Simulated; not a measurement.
# In3Tb3Au3, PBE: a self-consistent calculation at fixed positions

Program: an electronic-structure code (development build), plane waves with its own PAW datasets. The cell is a crystal's, with a point defect. It was generated, and needn't be a real material.

## Input

Lengths are in Å, energies in eV and positions fractional. Keys for the starting density, mixing and convergence are left out.

```yaml
crystal:
  lattice:
    - [3.996801, 6.797496, 0.024139]
    - [-3.871316, 6.725048, 0.084237]
    - [-0.030874, 0.032144, 3.927647]
  atoms:
    - { symbol: In, position: [0.239946, 0.761875, 0.991106] }
    - { symbol: In, position: [0.746935, 0.007789, 0.028031] }
    - { symbol: Tb, position: [0.003159, 0.233989, 0.989201] }
    - { symbol: Tb, position: [0.596177, 0.430368, 0.497544] }
    - { symbol: In, position: [0.416297, 0.007979, 0.51218] }
    - { symbol: Tb, position: [0.996132, 0.579603, 0.502652] }
    - { symbol: Au, position: [0.999976, 0.991862, 0.487899] }
    - { symbol: Au, position: [0.329858, 0.335381, 0.003836] }
    - { symbol: Au, position: [0.675188, 0.662931, 0.01287] }
kpoints:
  mp_grid: { grid: [3, 3, 5], shift: [0.0, 0.5, 0.5] }
magnetization:
  spin_polarized: false
scf:
  occupations: { method: fermi_dirac }
  lower_state_search: "off"
hamiltonian:
  pseudopotentials: { kind: paw }
  xc: pbe
basis:
  ecutwfc: 420
```

## Result

- Free energy: -86062.1812 eV per cell, -9562.4646 eV per atom (its zero depends on the PAW datasets)
- Energy extrapolated to zero smearing: -86060.9545 eV per cell
- Valence electrons: 153
- k-points at the start of the run: 23
- Spin: not polarised

Electrons near each atom are the smooth valence density's integral over a sphere (radii in Å: In 1.40, Tb 1.40, Au 1.40). The spheres may overlap, only waves up to 11 Å⁻¹ are summed, and the values aren't ionic charges.

| Atom | Electrons |
|---|---|
| In 1 | 11.56 |
| In 2 | 11.55 |
| Tb 3 | 17.09 |
| Tb 4 | 16.89 |
| In 5 | 11.37 |
| Tb 6 | 16.90 |
| Au 7 | 18.13 |
| Au 8 | 17.88 |
| Au 9 | 17.93 |

Long-wave Fourier components of the smooth valence density, as the integral over the cell of the density times exp(-iG·r), in electrons:

| h k l | d, Å | Re | Im |
|---|---|---|---|
| 1 0 0 | 6.855 | 11.6 | 4.23 |
| 1 1 0 | 6.760 | 3.99 | -4.79 |
| 0 1 0 | 6.745 | -5.24 | -4.81 |
| 2 1 0 | 3.942 | 17.3 | 0.49 |
| 1 -1 0 | 3.933 | 21.7 | -3.52 |
| 0 0 1 | 3.927 | 9.53 | -2.02 |
| 1 2 0 | 3.879 | 16.3 | -1.83 |
| 2 0 0 | 3.428 | 15.7 | -5.43 |
| 0 1 1 | 3.426 | -1.00 | -6.78 |
| 1 1 1 | 3.420 | -8.54 | -5.60 |
| 1 0 -1 | 3.415 | -10.1 | -3.91 |
| 1 0 1 | 3.400 | -3.91 | -3.15 |
| 2 2 0 | 3.380 | 12.5 | -7.92 |
| 0 2 0 | 3.372 | 11.7 | -2.76 |

This state isn't known to be the ground state. Spin polarisation was switched off, and a magnetic state may lie much lower.
